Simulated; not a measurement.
# Tm2Cl4, r2SCAN +U: a self-consistent calculation at fixed positions

Program: an electronic-structure code (development build), plane waves with its own PAW datasets. The cell is a known structure type with other elements put in, at an estimated volume. It was generated, and needn't be a real material.

## Input

Lengths are in Å, energies in eV and positions fractional. Keys for the starting density, mixing and convergence are left out.

```yaml
crystal:
  lattice:
    - [3.24120273, 3.24120273, 0.0]
    - [-3.24120273, 3.24120273, 0.0]
    - [0.0, 0.0, 6.48240545]
  atoms:
    - { symbol: Tm, position: [0.0, 0.0, 0.0], spin: 1.0 }
    - { symbol: Tm, position: [0.5, 0.5, 0.5], spin: 1.0 }
    - { symbol: Cl, position: [0.5, 0.0, 0.25] }
    - { symbol: Cl, position: [0.0, 0.5, 0.75] }
    - { symbol: Cl, position: [0.5, 0.0, 0.75] }
    - { symbol: Cl, position: [0.0, 0.5, 0.25] }
kpoints:
  mp_grid: { grid: [4, 4, 3], shift: [0.5, 0.5, 0.5] }
magnetization:
  spin_polarized: true
scf:
  occupations: { method: gaussian, width: 0.0336 }
hamiltonian:
  pseudopotentials: { kind: paw }
  xc: r2scan
  hubbard:
    projectors: all-electron-ortho-atomic
    sites: [{ species: Tm, l: f, u_eff: 6.79 }]
basis:
  ecutwfc: 500
```

## Result

- Free energy: -30194.2636 eV per cell, -5032.3773 eV per atom (its zero depends on the PAW datasets)
- Energy extrapolated to zero smearing: -30194.2636 eV per cell
- Valence electrons: 74
- k-points at the start of the run: 6
- Spin: collinear
- Total spin moment of the cell: about 2.0 μB

Electrons near each atom are the smooth valence density's integral over a sphere (radii in Å: Tm 1.40, Cl 1.28). The spheres may overlap, only waves up to 11 Å⁻¹ are summed, and the values aren't ionic charges. The spin moments are the program's own, from other spheres that don't overlap.

| Atom | Electrons | Spin moment, μB |
|---|---|---|
| Tm 1 | 20.87 | 1.01 |
| Tm 2 | 20.87 | 1.01 |
| Cl 3 | 6.34 | 0.00 |
| Cl 4 | 6.34 | 0.00 |
| Cl 5 | 6.34 | 0.00 |
| Cl 6 | 6.34 | 0.00 |

Long-wave Fourier components of the smooth valence density, as the integral over the cell of the density times exp(-iG·r), in electrons:

| h k l | d, Å | Re | Im |
|---|---|---|---|
| 1 0 1 | 3.743 | 35.4 | 0.00 |
| 1 0 -1 | 3.743 | 35.4 | 0.00 |
| 0 1 1 | 3.743 | 35.4 | 0.00 |
| 0 1 -1 | 3.743 | 35.4 | 0.00 |
| 1 1 0 | 3.241 | 17.4 | 0.00 |
| 1 -1 0 | 3.241 | 17.4 | 0.00 |
| 0 0 2 | 3.241 | 17.4 | 0.00 |
| 2 0 0 | 2.292 | 35.2 | 0.00 |
| 0 2 0 | 2.292 | 35.2 | 0.00 |
| 1 1 2 | 2.292 | 35.2 | 0.00 |
| 1 1 -2 | 2.292 | 35.2 | 0.00 |
| 1 -1 2 | 2.292 | 35.2 | 0.00 |
| 1 -1 -2 | 2.292 | 35.2 | 0.00 |
| 1 2 1 | 1.954 | 23.1 | 0.00 |

This state isn't known to be the ground state. An open f shell has many self-consistent states, and a run often ends in a higher one.
